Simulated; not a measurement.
# SrCuC2O6, r2SCAN: a self-consistent calculation at fixed positions

Program: an electronic-structure code (development build), plane waves with its own PAW datasets. The cell is a known structure type with other elements put in, at an estimated volume. It was generated, and needn't be a real material.

## Input

Lengths are in Å, energies in eV and positions fractional. Keys for the starting density, mixing and convergence are left out.

```yaml
crystal:
  lattice:
    - [4.82106208, 0.0, 0.0]
    - [-2.41053154, 4.17516301, 0.0]
    - [-2.41053154, 1.39171769, 5.34770261]
  atoms:
    - { symbol: Sr, position: [0.0, 0.0, 0.0] }
    - { symbol: Cu, position: [0.5, 0.5, 0.5] }
    - { symbol: C, position: [0.7577, 0.2423, 0.2731] }
    - { symbol: C, position: [0.2423, 0.7577, 0.7269] }
    - { symbol: O, position: [0.0389, 0.279, 0.268] }
    - { symbol: O, position: [0.721, 0.4919, 0.268] }
    - { symbol: O, position: [0.5081, 0.9611, 0.268] }
    - { symbol: O, position: [0.9611, 0.721, 0.732] }
    - { symbol: O, position: [0.279, 0.5081, 0.732] }
    - { symbol: O, position: [0.4919, 0.0389, 0.732] }
kpoints:
  mp_grid: { grid: [5, 5, 4], shift: [0.5, 0.5, 0.0] }
magnetization:
  spin_polarized: false
scf:
  occupations: { method: cold, width: 0.1271 }
  lower_state_search: "off"
hamiltonian:
  pseudopotentials: { kind: paw }
  xc: r2scan
basis:
  ecutwfc: 500
```

## Result

- Free energy: -14102.4076 eV per cell, -1410.2408 eV per atom (its zero depends on the PAW datasets)
- Energy extrapolated to zero smearing: -14102.3969 eV per cell
- Valence electrons: 73
- k-points at the start of the run: 51
- Spin: not polarised

Electrons near each atom are the smooth valence density's integral over a sphere (radii in Å: Sr 1.40, Cu 1.40, C 1.06, O 0.95). The spheres may overlap, only waves up to 11 Å⁻¹ are summed, and the values aren't ionic charges.

| Atom | Electrons |
|---|---|
| Sr 1 | 8.23 |
| Cu 2 | 18.57 |
| C 3 | 5.93 |
| C 4 | 5.93 |
| O 5 | 6.00 |
| O 6 | 6.00 |
| O 7 | 6.00 |
| O 8 | 6.00 |
| O 9 | 6.00 |
| O 10 | 6.00 |

Long-wave Fourier components of the smooth valence density, as its integral over the cell times exp(-iG·r), in electrons:

| h k l | d, Å | Re | Im |
|---|---|---|---|
| 0 0 1 | 5.348 | -14.3 | 0.00 |
| 1 0 0 | 4.041 | -11.7 | 0.00 |
| 1 -1 -1 | 4.041 | -11.7 | 0.00 |
| 0 1 0 | 4.041 | -11.7 | 0.00 |
| 1 0 -1 | 3.704 | 9.02 | 0.00 |
| 1 -1 0 | 3.704 | 9.02 | 0.00 |
| 0 1 1 | 3.704 | 9.02 | 0.00 |
| 0 1 -1 | 2.892 | 29.5 | 0.00 |
| 1 0 1 | 2.892 | 29.5 | 0.00 |
| 1 -1 -2 | 2.892 | 29.5 | 0.00 |
| 0 0 2 | 2.674 | -9.93 | 0.00 |
| 0 1 2 | 2.544 | -5.82 | 0.00 |
| 1 0 -2 | 2.544 | -5.82 | 0.00 |
| 1 -1 1 | 2.544 | -5.82 | 0.00 |

This state isn't known to be the ground state.
